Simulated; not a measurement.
# I6PdCs2, PBE: a self-consistent calculation at fixed positions

Program: an electronic-structure code (development build), plane waves with its own PAW datasets. The cell is a known structure type with other elements put in, at an estimated volume. It was generated, and needn't be a real material.

## Input

Lengths are in Å, energies in eV and positions fractional. Keys for the starting density, mixing and convergence are left out.

```yaml
crystal:
  lattice:
    - [0.0, 5.67188, 5.67188]
    - [5.67188, 0.0, 5.67188]
    - [5.67188, 5.67188, 0.0]
  atoms:
    - { symbol: I, position: [0.762, 0.238, 0.238] }
    - { symbol: I, position: [0.238, 0.762, 0.238] }
    - { symbol: I, position: [0.238, 0.762, 0.762] }
    - { symbol: I, position: [0.762, 0.238, 0.762] }
    - { symbol: I, position: [0.238, 0.238, 0.762] }
    - { symbol: I, position: [0.762, 0.762, 0.238] }
    - { symbol: Pd, position: [0.0, 0.0, 0.0] }
    - { symbol: Cs, position: [0.25, 0.25, 0.25] }
    - { symbol: Cs, position: [0.75, 0.75, 0.75] }
kpoints:
  mp_grid: { grid: [3, 3, 3], shift: [0.0, 0.0, 0.0] }
magnetization:
  spin_polarized: false
scf:
  occupations: { method: fermi_dirac }
  lower_state_search: "off"
hamiltonian:
  pseudopotentials: { kind: paw }
  xc: pbe
basis:
  ecutwfc: 420
```

## Result

- Free energy: -63398.9812 eV per cell, -7044.3312 eV per atom (its zero depends on the PAW datasets)
- Energy extrapolated to zero smearing: -63398.9411 eV per cell
- Valence electrons: 138
- k-points at the start of the run: 4
- Spin: not polarised

Electrons near each atom are the smooth valence density's integral over a sphere (radii in Å: I 1.40, Pd 1.40, Cs 1.40). The spheres may overlap, only waves up to 11 Å⁻¹ are summed, and the values aren't ionic charges.

| Atom | Electrons |
|---|---|
| I 1 | 15.08 |
| I 2 | 15.08 |
| I 3 | 15.08 |
| I 4 | 15.08 |
| I 5 | 15.08 |
| I 6 | 15.08 |
| Pd 7 | 17.27 |
| Cs 8 | 6.70 |
| Cs 9 | 6.70 |

Long-wave Fourier components of the smooth valence density, as its integral over the cell times exp(-iG·r), in electrons:

| h k l | d, Å | Re | Im |
|---|---|---|---|
| 0 1 0 | 6.549 | 23.0 | 0.00 |
| 1 0 0 | 6.549 | 23.0 | 0.00 |
| 1 1 1 | 6.549 | 23.0 | 0.00 |
| 0 0 1 | 6.549 | 23.0 | 0.00 |
| 0 1 1 | 5.672 | 32.1 | 0.00 |
| 1 0 1 | 5.672 | 32.1 | 0.00 |
| 1 1 0 | 5.672 | 32.1 | 0.00 |
| 0 1 -1 | 4.011 | -1.34 | 0.00 |
| 1 0 -1 | 4.011 | -1.34 | 0.00 |
| 1 1 2 | 4.011 | -1.34 | 0.00 |
| 1 2 1 | 4.011 | -1.34 | 0.00 |
| 1 -1 0 | 4.011 | -1.34 | 0.00 |
| 2 1 1 | 4.011 | -1.34 | 0.00 |
| 2 2 1 | 3.420 | 11.0 | 0.00 |

This state isn't known to be the ground state.
